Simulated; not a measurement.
# N2F6H6Ga2, r2SCAN: a self-consistent calculation at fixed positions

Program: an electronic-structure code (development build), plane waves with its own PAW datasets. The cell comes from a database entry, at a slightly scaled volume.

## Input

Lengths are in Å, energies in eV and positions fractional. Keys for the starting density, mixing and convergence are left out.

```yaml
crystal:
  lattice:
    - [-5.471633, 0.0, 0.0]
    - [0.0, -5.471633, 0.0]
    - [0.0, 2.735817, 4.956219]
  atoms:
    - { symbol: "N", position: [0.769, 0.34, 0.18] }
    - { symbol: "N", position: [0.231, 0.84, 0.18] }
    - { symbol: F, position: [0.7237, 0.958, 0.416] }
    - { symbol: F, position: [0.2763, 0.458, 0.416] }
    - { symbol: F, position: [0.5, 0.4076, 0.8152] }
    - { symbol: F, position: [0.5, 0.9076, 0.8152] }
    - { symbol: H, position: [0.717293, 0.545503, 0.270156] }
    - { symbol: H, position: [0.282707, 0.724653, 0.270156] }
    - { symbol: H, position: [0.282707, 0.045503, 0.270156] }
    - { symbol: H, position: [0.717293, 0.224653, 0.270156] }
    - { symbol: Ga, position: [0.7495, 0.1532, 0.8064] }
    - { symbol: Ga, position: [0.2505, 0.6532, 0.8064] }
    - { symbol: H, position: [0.935, 0.367, 0.234] }
    - { symbol: H, position: [0.065, 0.867, 0.234] }
    - { symbol: F, position: [0.0, 0.3878, 0.7756] }
    - { symbol: F, position: [0.0, 0.8878, 0.7756] }
kpoints:
  mp_grid: { grid: [4, 4, 4], shift: [0.5, 0.0, 0.5] }
magnetization:
  spin_polarized: false
scf:
  occupations: { method: methfessel_paxton, width: 0.0342 }
  lower_state_search: "off"
hamiltonian:
  pseudopotentials: { kind: paw }
  xc: r2scan
basis:
  ecutwfc: 500
```

## Result

- Free energy: -13313.3243 eV per cell, -832.0828 eV per atom (its zero depends on the PAW datasets)
- Energy extrapolated to zero smearing: -13313.3243 eV per cell
- Valence electrons: 84
- k-points at the start of the run: 12
- Spin: not polarised

Electrons near each atom are the smooth valence density's integral over a sphere (radii in Å: N 1.02, F 0.96, H 0.66, Ga 1.40). The spheres may overlap, only waves up to 11 Å⁻¹ are summed, and the values aren't ionic charges.

| Atom | Electrons |
|---|---|
| N 1 | 5.68 |
| N 2 | 5.68 |
| F 3 | 6.72 |
| F 4 | 6.72 |
| F 5 | 6.79 |
| F 6 | 6.79 |
| H 7 | 0.93 |
| H 8 | 0.93 |
| H 9 | 0.93 |
| H 10 | 0.93 |
| Ga 11 | 13.05 |
| Ga 12 | 13.05 |
| H 13 | 1.11 |
| H 14 | 1.11 |
| F 15 | 6.79 |
| F 16 | 6.79 |

Long-wave Fourier components of the smooth valence density, as its integral over the cell times exp(-iG·r), in electrons:

| h k l | d, Å | Re | Im |
|---|---|---|---|
| 1 0 0 | 5.472 | -0.41 | 0.00 |
| 0 0 1 | 4.956 | 7.08 | 26.0 |
| 1 0 1 | 3.673 | -0.58 | 0.28 |
| 1 0 -1 | 3.673 | -0.58 | -0.28 |
| 1 1 -1 | 3.604 | 20.7 | -16.9 |
| 1 -1 1 | 3.604 | -20.7 | -16.9 |
| 1 1 0 | 3.604 | 20.7 | 16.9 |
| 1 -1 0 | 3.604 | -20.7 | 16.9 |
| 0 2 -1 | 2.736 | -13.5 | 0.00 |
| 2 0 0 | 2.736 | -13.5 | 0.00 |
| 1 1 1 | 2.513 | 1.22 | 2.07 |
| 1 1 -2 | 2.513 | 1.22 | -2.07 |
| 1 -1 2 | 2.513 | -1.22 | -2.07 |
| 1 -1 -1 | 2.513 | -1.22 | 2.07 |

This state isn't known to be the ground state.
